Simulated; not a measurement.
# Tl3, PBE0 with spin-orbit coupling: a self-consistent calculation at fixed positions

Program: an electronic-structure code (development build), plane waves with its own PAW datasets. The cell is a crystal's, with a point defect. It was generated, and needn't be a real material.

## Input

Lengths are in Å, energies in eV and positions fractional. Keys for the starting density, mixing and convergence are left out.

```yaml
crystal:
  lattice:
    - [4.840062, -0.044634, 0.114406]
    - [-0.044634, 4.591594, -0.094487]
    - [0.114406, -0.094487, 4.775103]
  atoms:
    - { symbol: Tl, position: [0.993936, 0.502615, 0.476227] }
    - { symbol: Tl, position: [0.481839, 0.020086, 0.4779] }
    - { symbol: Tl, position: [0.510088, 0.505938, 0.990727] }
kpoints:
  mp_grid: { grid: [2, 2, 2], shift: [0, 0, 0] }
magnetization:
  noncollinear: true
  spin_orbit: true
scf:
  occupations: { method: gaussian, width: 0.0181 }
hamiltonian:
  pseudopotentials: { kind: paw_fr }
  xc: pbe0
basis:
  ecutwfc: 420
```

## Result

The hybrid ran on the mesh above. Its free energy and density were then corrected to a 4×4×4 mesh, by adding the change that a PBE run showed between the two meshes.

- Free energy: -34361.0149 eV per cell, -11453.6716 eV per atom (its zero depends on the PAW datasets)
- Valence electrons: 39
- k-points at the start of the run: 8
- Spin: spinor wavefunctions, with every site's spin moment under 0.01 μB

Electrons near each atom are the smooth valence density's integral over a sphere (radii in Å: Tl 1.40). The spheres may overlap, only waves up to 11 Å⁻¹ are summed, and the values aren't ionic charges.

| Atom | Electrons |
|---|---|
| Tl 1 | 11.22 |
| Tl 2 | 11.25 |
| Tl 3 | 11.23 |

Long-wave Fourier components of the smooth valence density, as its integral over the cell times exp(-iG·r), in electrons:

| h k l | d, Å | Re | Im |
|---|---|---|---|
| 1 0 0 | 4.835 | -9.87 | -0.12 |
| 0 0 1 | 4.768 | -9.67 | -2.25 |
| 0 1 0 | 4.588 | -9.70 | -0.69 |
| 1 0 1 | 3.478 | -8.03 | 0.55 |
| 0 1 -1 | 3.374 | -7.52 | 1.48 |
| 1 -1 0 | 3.358 | -7.44 | -2.45 |
| 1 0 -1 | 3.318 | -7.50 | 1.58 |
| 1 1 0 | 3.300 | -7.58 | -0.84 |
| 0 1 1 | 3.243 | -7.47 | 0.74 |
| 1 -1 1 | 2.829 | 18.8 | 3.90 |
| 1 1 1 | 2.718 | 18.3 | 1.57 |
| 1 1 -1 | 2.709 | 18.2 | -2.67 |
| 1 -1 -1 | 2.669 | 18.0 | -0.47 |
| 2 0 0 | 2.418 | 15.6 | 0.92 |

This state isn't known to be the ground state.
